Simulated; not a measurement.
# Pt4Si4, a composed functional: a self-consistent calculation at fixed positions

Program: an electronic-structure code (development build), plane waves with its own PAW datasets. The cell is strained, with displaced atoms. It was generated, and needn't be a real material.

## Input

Lengths are in Å, energies in eV and positions fractional. Keys for the starting density, mixing and convergence are left out.

```yaml
crystal:
  lattice:
    - [6.027084, -0.004746, -0.016771]
    - [-0.004476, 5.694793, -0.01422]
    - [-0.010186, -0.009157, 3.667087]
  atoms:
    - { symbol: Pt, position: [0.222779, 0.023603, 0.283986] }
    - { symbol: Pt, position: [0.798925, 0.988483, 0.79949] }
    - { symbol: Pt, position: [0.70869, 0.492918, 0.74101] }
    - { symbol: Pt, position: [0.287503, 0.527646, 0.264562] }
    - { symbol: Si, position: [0.602307, 0.205917, 0.317297] }
    - { symbol: Si, position: [0.416252, 0.820461, 0.76171] }
    - { symbol: Si, position: [0.080661, 0.268179, 0.777329] }
    - { symbol: Si, position: [0.919227, 0.707974, 0.240565] }
kpoints:
  mp_grid: { grid: [3, 3, 5], shift: [0.0, 0.5, 0.0] }
magnetization:
  spin_polarized: false
scf:
  occupations: { method: fermi_dirac, width: 0.0961 }
  lower_state_search: "off"
hamiltonian:
  pseudopotentials: { kind: paw }
  xc: { exchange: slater, correlation: pbe }
basis:
  ecutwfc: 420
```

## Result

- Free energy: -50998.8976 eV per cell, -6374.8622 eV per atom (its zero depends on the PAW datasets)
- Energy extrapolated to zero smearing: -50998.8535 eV per cell
- Valence electrons: 88
- k-points at the start of the run: 23
- Spin: not polarised

Electrons near each atom are the smooth valence density's integral over a sphere (radii in Å: Pt 1.40, Si 1.40). The spheres may overlap, only waves up to 11 Å⁻¹ are summed, and the values aren't ionic charges.

| Atom | Electrons |
|---|---|
| Pt 1 | 17.30 |
| Pt 2 | 17.32 |
| Pt 3 | 17.17 |
| Pt 4 | 17.07 |
| Si 5 | 3.61 |
| Si 6 | 3.59 |
| Si 7 | 3.65 |
| Si 8 | 3.59 |

Long-wave Fourier components of the smooth valence density, as the integral over the cell of the density times exp(-iG·r), in electrons:

| h k l | d, Å | Re | Im |
|---|---|---|---|
| 1 0 0 | 6.027 | -0.03 | -0.34 |
| 0 1 0 | 5.695 | 0.91 | 0.58 |
| 1 -1 0 | 4.143 | 11.0 | -0.16 |
| 1 1 0 | 4.136 | 11.3 | -1.17 |
| 0 0 1 | 3.667 | -0.88 | -0.16 |
| 1 0 -1 | 3.140 | 42.0 | 4.68 |
| 1 0 1 | 3.125 | -38.7 | 6.54 |
| 0 1 -1 | 3.090 | 2.34 | 0.85 |
| 0 1 1 | 3.076 | 2.81 | 0.82 |
| 2 0 0 | 3.014 | -36.3 | 2.07 |
| 0 2 0 | 2.847 | 37.1 | -4.20 |
| 1 1 -1 | 2.754 | -2.19 | 3.44 |
| 1 -1 -1 | 2.746 | 1.16 | 2.79 |
| 1 -1 1 | 2.745 | -0.01 | 6.78 |

This state isn't known to be the ground state.
